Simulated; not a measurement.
# Nb2La3N5, revPBE: a self-consistent calculation at fixed positions

Program: an electronic-structure code (development build), plane waves with its own PAW datasets. The cell is a crystal's, with a point defect. It was generated, and needn't be a real material.

## Input

Lengths are in Å, energies in eV and positions fractional. Keys for the starting density, mixing and convergence are left out.

```yaml
crystal:
  lattice:
    - [0.011862, 4.018508, 0.015174]
    - [4.07686, 0.011862, -0.028508]
    - [2.114949, 1.977614, -10.099252]
  atoms:
    - { symbol: Nb, position: [0.367824, 0.348625, 0.18757] }
    - { symbol: Nb, position: [0.581441, 0.561653, 0.806094] }
    - { symbol: La, position: [0.971527, 0.044436, 0.008054] }
    - { symbol: La, position: [0.775746, 0.783624, 0.377876] }
    - { symbol: La, position: [0.161515, 0.166947, 0.639264] }
    - { symbol: "N", position: [0.304139, 0.256224, 0.388828] }
    - { symbol: "N", position: [0.715403, 0.688401, 0.602395] }
    - { symbol: "N", position: [0.927658, 0.401819, 0.163419] }
    - { symbol: "N", position: [0.445596, 0.918924, 0.172102] }
    - { symbol: "N", position: [0.589962, 0.041824, 0.82833] }
kpoints:
  mp_grid: { grid: [5, 5, 2], shift: [0.0, 0.0, 0.5] }
magnetization:
  spin_polarized: false
scf:
  occupations: { method: cold, width: 0.0119 }
  lower_state_search: "off"
hamiltonian:
  pseudopotentials: { kind: paw }
  xc: revpbe
basis:
  ecutwfc: 420
```

## Result

- Free energy: -29820.8171 eV per cell, -2982.0817 eV per atom (its zero depends on the PAW datasets)
- Energy extrapolated to zero smearing: -29820.8171 eV per cell
- Valence electrons: 84
- k-points at the start of the run: 25
- Spin: not polarised

Electrons near each atom are the smooth valence density's integral over a sphere (radii in Å: Nb 1.40, La 1.40, N 1.02). The spheres may overlap, only waves up to 11 Å⁻¹ are summed, and the values aren't ionic charges.

| Atom | Electrons |
|---|---|
| Nb 1 | 12.41 |
| Nb 2 | 11.62 |
| La 3 | 8.37 |
| La 4 | 8.27 |
| La 5 | 8.24 |
| N 6 | 4.79 |
| N 7 | 4.83 |
| N 8 | 5.06 |
| N 9 | 5.07 |
| N 10 | 4.91 |

Long-wave Fourier components of the smooth valence density, as its integral over the cell times exp(-iG·r), in electrons:

| h k l | d, Å | Re | Im |
|---|---|---|---|
| 0 0 1 | 10.092 | 4.78 | -3.97 |
| 0 0 2 | 5.046 | -13.4 | -4.98 |
| 0 1 1 | 4.007 | -4.64 | -4.33 |
| 0 1 0 | 3.985 | -0.68 | -6.54 |
| 1 0 0 | 3.947 | -9.25 | 2.44 |
| 1 0 1 | 3.935 | -9.84 | -2.40 |
| 0 1 2 | 3.508 | 2.17 | 3.55 |
| 0 1 -1 | 3.465 | 7.23 | -4.62 |
| 1 0 -1 | 3.461 | 6.79 | 2.69 |
| 1 0 2 | 3.438 | 5.43 | -3.90 |
| 0 0 3 | 3.364 | -9.59 | -2.82 |
| 0 1 3 | 2.889 | 11.7 | 2.35 |
| 1 1 1 | 2.870 | 18.8 | 8.03 |
| 1 0 -2 | 2.859 | 19.0 | 6.70 |

This state isn't known to be the ground state.
